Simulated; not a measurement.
# ReSb, r2SCAN: a self-consistent calculation at fixed positions

Program: an electronic-structure code (development build), plane waves with its own PAW datasets. The cell is a known structure type with other elements put in, then strained and with its atoms displaced. It was generated, and needn't be a real material.

## Input

Lengths are in Å, energies in eV and positions fractional. Keys for the starting density, mixing and convergence are left out.

```yaml
crystal:
  lattice:
    - [0.04492, 2.853082, 2.783511]
    - [2.862665, -0.004971, 2.833402]
    - [2.792482, 2.83279, 0.065212]
  atoms:
    - { symbol: Re, position: [0.090642, 0.910555, 0.94469] }
    - { symbol: Sb, position: [0.42311, 0.543088, 0.501857] }
kpoints:
  mp_grid: { grid: [6, 6, 6], shift: [0.0, 0.0, 0.5] }
magnetization:
  spin_polarized: false
scf:
  occupations: { method: fermi_dirac }
  lower_state_search: "off"
hamiltonian:
  pseudopotentials: { kind: paw }
  xc: r2scan
basis:
  ecutwfc: 500
```

## Result

- Free energy: -17376.2315 eV per cell, -8688.1158 eV per atom (its zero depends on the PAW datasets)
- Energy extrapolated to zero smearing: -17376.1851 eV per cell
- Valence electrons: 30
- k-points at the start of the run: 108
- Spin: not polarised

Electrons near each atom are the smooth valence density's integral over a sphere (radii in Å: Re 1.40, Sb 1.40). The spheres may overlap, only waves up to 11 Å⁻¹ are summed, and the values aren't ionic charges.

| Atom | Electrons |
|---|---|
| Re 1 | 13.77 |
| Sb 2 | 13.53 |

Long-wave Fourier components of the smooth valence density, as its integral over the cell times exp(-iG·r), in electrons:

| h k l | d, Å | Re | Im |
|---|---|---|---|
| 0 1 0 | 3.291 | -1.58 | 7.51 |
| 1 1 1 | 3.284 | -0.81 | 1.14 |
| 1 0 0 | 3.212 | -0.87 | -9.32 |
| 0 0 1 | 3.182 | -1.05 | 3.16 |
| 1 0 1 | 2.845 | 15.1 | 2.09 |
| 0 1 1 | 2.803 | 12.6 | 3.73 |
| 1 1 0 | 2.774 | 15.6 | 1.68 |
| 1 2 1 | 2.014 | 8.69 | 3.18 |
| 1 -1 0 | 2.006 | 6.23 | -0.19 |
| 2 1 1 | 1.992 | 9.01 | 2.65 |
| 1 1 2 | 1.988 | 9.09 | 3.90 |
| 0 1 -1 | 1.981 | 10.0 | -0.52 |
| 1 0 -1 | 1.932 | 7.56 | -0.77 |
| 1 -1 1 | 1.718 | -1.15 | -5.62 |

This state isn't known to be the ground state.
